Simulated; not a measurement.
# MnFe2Si, PBE: a self-consistent calculation at fixed positions

Program: an electronic-structure code (development build), plane waves with its own PAW datasets. The cell matches entry 1539791 of the Crystallography Open Database, at 1.025 times its volume per atom.

## Input

Lengths are in Å, energies in eV and positions fractional. Keys for the starting density, mixing and convergence are left out.

```yaml
crystal:
  lattice:
    - [0.0, 2.818017, 2.818017]
    - [2.818017, 0.0, 2.818017]
    - [2.818017, 2.818017, 0.0]
  atoms:
    - { symbol: Mn, position: [0.0, 0.0, 0.0] }
    - { symbol: Fe, position: [0.25, 0.25, 0.25] }
    - { symbol: Fe, position: [0.75, 0.75, 0.75] }
    - { symbol: Si, position: [0.5, 0.5, 0.5] }
kpoints:
  mp_grid: { grid: [6, 6, 6], shift: [0.0, 0.0, 0.0] }
magnetization:
  spin_polarized: false
scf:
  occupations: { method: fermi_dirac, width: 0.0632 }
  lower_state_search: "off"
hamiltonian:
  pseudopotentials: { kind: paw }
  xc: pbe
basis:
  ecutwfc: 420
```

## Result

- Free energy: -13496.0422 eV per cell, -3374.0105 eV per atom (its zero depends on the PAW datasets)
- Energy extrapolated to zero smearing: -13495.9589 eV per cell
- Valence electrons: 51
- k-points at the start of the run: 16
- Spin: not polarised

Electrons near each atom are the smooth valence density's integral over a sphere (radii in Å: Mn 1.40, Fe 1.40, Si 1.40). The spheres may overlap, only waves up to 11 Å⁻¹ are summed, and the values aren't ionic charges.

| Atom | Electrons |
|---|---|
| Mn 1 | 15.03 |
| Fe 2 | 16.24 |
| Fe 3 | 16.24 |
| Si 4 | 3.89 |

Long-wave Fourier components of the smooth valence density, as its integral over the cell times exp(-iG·r), in electrons:

| h k l | d, Å | Re | Im |
|---|---|---|---|
| 0 0 1 | 3.254 | 9.60 | 0.00 |
| 0 1 0 | 3.254 | 9.60 | 0.00 |
| 1 0 0 | 3.254 | 9.60 | 0.00 |
| 1 1 1 | 3.254 | 9.60 | 0.00 |
| 0 1 1 | 2.818 | -11.2 | 0.00 |
| 1 0 1 | 2.818 | -11.2 | 0.00 |
| 1 1 0 | 2.818 | -11.2 | 0.00 |
| 0 1 -1 | 1.993 | 24.1 | 0.00 |
| 1 0 -1 | 1.993 | 24.1 | 0.00 |
| 1 1 2 | 1.993 | 24.1 | 0.00 |
| 1 2 1 | 1.993 | 24.1 | 0.00 |
| 1 -1 0 | 1.993 | 24.1 | 0.00 |
| 2 1 1 | 1.993 | 24.1 | 0.00 |
| 0 1 2 | 1.699 | 6.33 | 0.00 |

This state isn't known to be the ground state.
